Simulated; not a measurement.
# Na2La2Ti2F8, PBE: a self-consistent calculation at fixed positions

Program: an electronic-structure code (development build), plane waves with its own PAW datasets. The cell is a known structure type with other elements put in, then strained and with its atoms displaced. It was generated, and needn't be a real material.

## Input

Lengths are in Å, energies in eV and positions fractional. Keys for the starting density, mixing and convergence are left out.

```yaml
crystal:
  lattice:
    - [4.1944, 0.000337, 0.012917]
    - [0.000337, 4.174213, -0.06074]
    - [0.041378, -0.194581, 13.129614]
  atoms:
    - { symbol: Na, position: [0.016398, 0.991961, 0.996462] }
    - { symbol: Na, position: [0.528956, 0.485814, 0.999318] }
    - { symbol: La, position: [0.002276, 0.467688, 0.38704] }
    - { symbol: La, position: [0.497019, 0.992234, 0.628242] }
    - { symbol: Ti, position: [0.987054, 0.467831, 0.790006] }
    - { symbol: Ti, position: [0.511404, 0.006431, 0.213814] }
    - { symbol: F, position: [0.975497, 0.977372, 0.760005] }
    - { symbol: F, position: [0.48645, 0.485038, 0.764615] }
    - { symbol: F, position: [0.484401, 0.497618, 0.235118] }
    - { symbol: F, position: [0.015248, 0.977773, 0.24888] }
    - { symbol: F, position: [0.049942, 0.473261, 0.574884] }
    - { symbol: F, position: [0.555681, 0.002793, 0.414406] }
    - { symbol: F, position: [0.988288, 0.479659, 0.94186] }
    - { symbol: F, position: [0.49156, 0.9879, 0.062953] }
kpoints:
  mp_grid: { grid: [4, 4, 2], shift: [0.5, 0.5, 0.5] }
magnetization:
  spin_polarized: false
scf:
  occupations: { method: fermi_dirac }
  lower_state_search: "off"
hamiltonian:
  pseudopotentials: { kind: paw }
  xc: pbe
basis:
  ecutwfc: 420
```

## Result

- Free energy: -26949.2551 eV per cell, -1924.9468 eV per atom (its zero depends on the PAW datasets)
- Energy extrapolated to zero smearing: -26948.9264 eV per cell
- Valence electrons: 120
- k-points at the start of the run: 16
- Spin: not polarised

Electrons near each atom are the smooth valence density's integral over a sphere (radii in Å: Na 1.40, La 1.40, Ti 1.40, F 0.96). The spheres may overlap, only waves up to 11 Å⁻¹ are summed, and the values aren't ionic charges.

| Atom | Electrons |
|---|---|
| Na 1 | 8.50 |
| Na 2 | 8.53 |
| La 3 | 8.15 |
| La 4 | 8.17 |
| Ti 5 | 11.09 |
| Ti 6 | 11.07 |
| F 7 | 6.72 |
| F 8 | 6.72 |
| F 9 | 6.72 |
| F 10 | 6.71 |
| F 11 | 6.65 |
| F 12 | 6.64 |
| F 13 | 6.77 |
| F 14 | 6.76 |

Long-wave Fourier components of the smooth valence density, as its integral over the cell times exp(-iG·r), in electrons:

| h k l | d, Å | Re | Im |
|---|---|---|---|
| 0 0 1 | 13.125 | 10.6 | 0.28 |
| 0 0 2 | 6.563 | -10.8 | 1.70 |
| 0 0 3 | 4.375 | 11.0 | -0.37 |
| 1 0 0 | 4.194 | 0.07 | 1.35 |
| 0 1 0 | 4.173 | 0.31 | -3.85 |
| 0 1 -1 | 4.011 | -2.15 | 19.7 |
| 1 0 1 | 4.003 | -1.00 | 20.1 |
| 1 0 -1 | 3.988 | -0.99 | -18.1 |
| 0 1 1 | 3.943 | 1.27 | -18.5 |
| 0 1 -2 | 3.569 | -4.24 | 14.5 |
| 1 0 2 | 3.544 | -1.89 | 17.5 |
| 1 0 -2 | 3.524 | 5.97 | -17.1 |
| 0 1 2 | 3.475 | -0.16 | -15.0 |
| 0 0 4 | 3.281 | 31.2 | 0.22 |

This state isn't known to be the ground state.
